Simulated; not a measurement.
# Ba2F12Cr2, PBE: a self-consistent calculation at fixed positions

Program: an electronic-structure code (development build), plane waves with its own PAW datasets. The cell is a slab in vacuum. It was generated, and needn't be a real material.

## Input

Lengths are in Å, energies in eV and positions fractional. Keys for the starting density, mixing and convergence are left out.

```yaml
crystal:
  lattice:
    - [6.277253, 0.0, 0.0]
    - [-1.049099, 4.677549, 0.0]
    - [0.0, 0.0, 23.05212644]
  atoms:
    - { symbol: Ba, position: [0.398443, 0.49605, 0.3765325] }
    - { symbol: Ba, position: [0.900492, 0.511648, 0.52544166] }
    - { symbol: F, position: [0.510819, 0.251357, 0.47256658] }
    - { symbol: F, position: [0.979957, 0.248488, 0.63127046] }
    - { symbol: F, position: [0.980415, 0.259326, 0.4285263] }
    - { symbol: F, position: [0.488901, 0.274509, 0.5850405] }
    - { symbol: F, position: [0.178671, 0.876558, 0.37255744] }
    - { symbol: F, position: [0.654415, 0.87554, 0.52940488] }
    - { symbol: F, position: [0.83091, 0.746409, 0.42754522] }
    - { symbol: F, position: [0.344088, 0.739261, 0.58536781] }
    - { symbol: F, position: [0.645448, 0.091124, 0.36982564] }
    - { symbol: F, position: [0.133528, 0.096617, 0.53190832] }
    - { symbol: F, position: [0.331209, 0.739645, 0.46885709] }
    - { symbol: F, position: [0.81419, 0.728845, 0.63010923] }
    - { symbol: Cr, position: [0.909425, 0.992939, 0.36872954], spin: 3.0 }
    - { symbol: Cr, position: [0.410162, 0.010511, 0.52540106], spin: 3.0 }
kpoints:
  mp_grid: { grid: [3, 4, 1], shift: [0.5, 0.0, 0.0] }
magnetization:
  spin_polarized: true
scf:
  occupations: { method: fermi_dirac }
hamiltonian:
  pseudopotentials: { kind: paw }
  xc: pbe
efield:
  axis: 3
  dipole_correction: true
basis:
  ecutwfc: 420
```

## Result

- Free energy: -28359.9865 eV per cell, -1772.4992 eV per atom (its zero depends on the PAW datasets)
- Energy extrapolated to zero smearing: -28359.8352 eV per cell
- Valence electrons: 132
- k-points at the start of the run: 7
- Spin: collinear
- Total spin moment of the cell: about 4.0 μB

Electrons near each atom are the smooth valence density's integral over a sphere (radii in Å: Ba 1.40, F 0.96, Cr 1.40). The spheres may overlap, only waves up to 11 Å⁻¹ are summed, and the values aren't ionic charges. The spin moments are the program's own, from other spheres that don't overlap.

| Atom | Electrons | Spin moment, μB |
|---|---|---|
| Ba 1 | 7.33 | 0.01 |
| Ba 2 | 7.34 | 0.00 |
| F 3 | 6.80 | 0.02 |
| F 4 | 6.36 | -0.72 |
| F 5 | 6.72 | 0.04 |
| F 6 | 6.61 | -0.03 |
| F 7 | 6.73 | 0.04 |
| F 8 | 6.73 | 0.01 |
| F 9 | 6.74 | 0.04 |
| F 10 | 6.60 | -0.06 |
| F 11 | 6.74 | 0.04 |
| F 12 | 6.69 | 0.00 |
| F 13 | 6.75 | 0.01 |
| F 14 | 6.37 | -0.70 |
| Cr 15 | 14.35 | 2.40 |
| Cr 16 | 15.45 | 1.30 |

Long-wave Fourier components of the smooth valence density, as its integral over the cell times exp(-iG·r), in electrons:

| h k l | d, Å | Re | Im |
|---|---|---|---|
| 0 0 1 | 23.052 | -111 | -11.8 |
| 0 0 2 | 11.526 | 59.6 | 13.9 |
| 0 0 3 | 7.684 | -7.30 | -4.29 |
| 1 0 0 | 6.125 | -1.47 | 2.10 |
| 1 0 1 | 5.920 | 6.70 | -3.75 |
| 1 0 -1 | 5.920 | 3.37 | 4.87 |
| 0 0 4 | 5.763 | -20.9 | -10.7 |
| 1 0 2 | 5.409 | -16.9 | 2.10 |
| 1 0 -2 | 5.409 | -9.13 | -15.2 |
| 1 0 3 | 4.790 | 25.9 | -0.74 |
| 1 0 -3 | 4.790 | 13.0 | 23.7 |
| 0 1 0 | 4.678 | 27.3 | 2.00 |
| 0 0 5 | 4.610 | 18.3 | 21.6 |
| 0 1 1 | 4.584 | -21.3 | -11.3 |

This state isn't known to be the ground state.
